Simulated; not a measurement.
# HgO2, r2SCAN: a self-consistent calculation at fixed positions

Program: an electronic-structure code (development build), plane waves with its own PAW datasets. The cell is a known structure type with other elements put in, then strained and with its atoms displaced. It was generated, and needn't be a real material.

## Input

Lengths are in Å, energies in eV and positions fractional. Keys for the starting density, mixing and convergence are left out.

```yaml
crystal:
  lattice:
    - [-0.052888, 2.67004, 2.70237]
    - [2.800329, -0.131781, 2.781263]
    - [2.787081, 2.735686, -0.118533]
  atoms:
    - { symbol: Hg, position: [0.996939, 0.007544, 0.988077] }
    - { symbol: O, position: [0.26352, 0.231856, 0.237214] }
    - { symbol: O, position: [0.752494, 0.775562, 0.725085] }
kpoints:
  mp_grid: { grid: [6, 5, 6], shift: [0.5, 0.5, 0.0] }
magnetization:
  spin_polarized: false
scf:
  occupations: { method: fermi_dirac }
  lower_state_search: "off"
hamiltonian:
  pseudopotentials: { kind: paw }
  xc: r2scan
basis:
  ecutwfc: 500
```

## Result

- Free energy: -14957.9878 eV per cell, -4985.9959 eV per atom (its zero depends on the PAW datasets)
- Energy extrapolated to zero smearing: -14957.9042 eV per cell
- Valence electrons: 32
- k-points at the start of the run: 90
- Spin: not polarised

Electrons near each atom are the smooth valence density's integral over a sphere (radii in Å: Hg 1.40, O 0.95). The spheres may overlap, only waves up to 11 Å⁻¹ are summed, and the values aren't ionic charges.

| Atom | Electrons |
|---|---|
| Hg 1 | 18.31 |
| O 2 | 5.38 |
| O 3 | 5.37 |

Long-wave Fourier components of the smooth valence density, as the integral over the cell of the density times exp(-iG·r), in electrons:

| h k l | d, Å | Re | Im |
|---|---|---|---|
| 0 1 0 | 3.315 | 14.6 | -0.66 |
| 0 0 1 | 3.294 | 12.9 | 0.96 |
| 1 0 0 | 3.190 | 12.7 | 0.26 |
| 1 1 1 | 3.111 | 12.2 | 0.57 |
| 0 1 1 | 2.819 | 3.48 | -0.47 |
| 1 1 0 | 2.796 | 3.43 | 0.28 |
| 1 0 1 | 2.763 | 3.30 | 0.53 |
| 0 1 -1 | 2.039 | 13.8 | -1.81 |
| 1 0 -1 | 2.001 | 13.6 | -1.41 |
| 1 -1 0 | 1.998 | 13.5 | 0.37 |
| 1 2 1 | 1.970 | 13.2 | 0.11 |
| 1 1 2 | 1.950 | 13.1 | 1.84 |
| 2 1 1 | 1.899 | 12.7 | 0.45 |
| 1 1 -1 | 1.723 | 6.59 | -0.73 |

This state isn't known to be the ground state.
